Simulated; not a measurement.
# Ge8Sc4, a composed functional: a self-consistent calculation at fixed positions

Program: an electronic-structure code (development build), plane waves with its own PAW datasets. The cell is a known structure type with other elements put in, at an estimated volume. It was generated, and needn't be a real material.

## Input

Lengths are in Å, energies in eV and positions fractional. Keys for the starting density, mixing and convergence are left out.

```yaml
crystal:
  lattice:
    - [5.50715, 0.0, 0.0]
    - [-2.753575, 4.769332, 0.0]
    - [0.0, 0.0, 8.976937]
  atoms:
    - { symbol: Ge, position: [0.0, 0.0, 0.0] }
    - { symbol: Ge, position: [0.0, 0.0, 0.5] }
    - { symbol: Sc, position: [0.3333, 0.6667, 0.063] }
    - { symbol: Sc, position: [0.6666, 0.3333, 0.563] }
    - { symbol: Sc, position: [0.3333, 0.6667, 0.437] }
    - { symbol: Sc, position: [0.6667, 0.3334, 0.937] }
    - { symbol: Ge, position: [0.833, 0.666, 0.25] }
    - { symbol: Ge, position: [0.167, 0.833, 0.75] }
    - { symbol: Ge, position: [0.334, 0.167, 0.25] }
    - { symbol: Ge, position: [0.167, 0.334, 0.75] }
    - { symbol: Ge, position: [0.833, 0.167, 0.25] }
    - { symbol: Ge, position: [0.666, 0.833, 0.75] }
kpoints:
  mp_grid: { grid: [4, 4, 2], shift: [0.0, 0.0, 0.0] }
magnetization:
  spin_polarized: false
scf:
  occupations: { method: gaussian, width: 0.0501 }
  lower_state_search: "off"
hamiltonian:
  pseudopotentials: { kind: paw }
  xc: { exchange: r2scan, correlation: pbe }
basis:
  ecutwfc: 500
```

## Result

- Free energy: -42980.5785 eV per cell, -3581.7149 eV per atom (its zero depends on the PAW datasets)
- Energy extrapolated to zero smearing: -42980.5680 eV per cell
- Valence electrons: 156
- k-points at the start of the run: 14
- Spin: not polarised

Electrons near each atom are the smooth valence density's integral over a sphere (radii in Å: Ge 1.40, Sc 1.40). The spheres may overlap, only waves up to 11 Å⁻¹ are summed, and the values aren't ionic charges.

| Atom | Electrons |
|---|---|
| Ge 1 | 12.92 |
| Ge 2 | 12.92 |
| Sc 3 | 9.35 |
| Sc 4 | 9.35 |
| Sc 5 | 9.35 |
| Sc 6 | 9.35 |
| Ge 7 | 12.98 |
| Ge 8 | 12.98 |
| Ge 9 | 12.98 |
| Ge 10 | 12.98 |
| Ge 11 | 12.98 |
| Ge 12 | 12.98 |

Long-wave Fourier components of the smooth valence density, as its integral over the cell times exp(-iG·r), in electrons:

| h k l | d, Å | Re | Im |
|---|---|---|---|
| 0 1 0 | 4.769 | 18.4 | 0.00 |
| 1 0 0 | 4.769 | 18.4 | 0.00 |
| 1 -1 0 | 4.769 | 18.4 | -0.01 |
| 0 0 2 | 4.489 | -23.4 | 0.00 |
| 0 1 1 | 4.212 | -9.19 | 0.00 |
| 0 1 -1 | 4.212 | 9.18 | 0.00 |
| 1 0 1 | 4.212 | 9.19 | 0.00 |
| 1 0 -1 | 4.212 | -9.18 | 0.00 |
| 1 -1 1 | 4.212 | -9.18 | 0.00 |
| 1 -1 -1 | 4.212 | 9.18 | 0.00 |
| 0 1 2 | 3.269 | 0.93 | 0.00 |
| 0 1 -2 | 3.269 | 0.93 | 0.00 |
| 1 0 2 | 3.269 | 0.93 | 0.00 |
| 1 0 -2 | 3.269 | 0.93 | 0.00 |

This state isn't known to be the ground state.
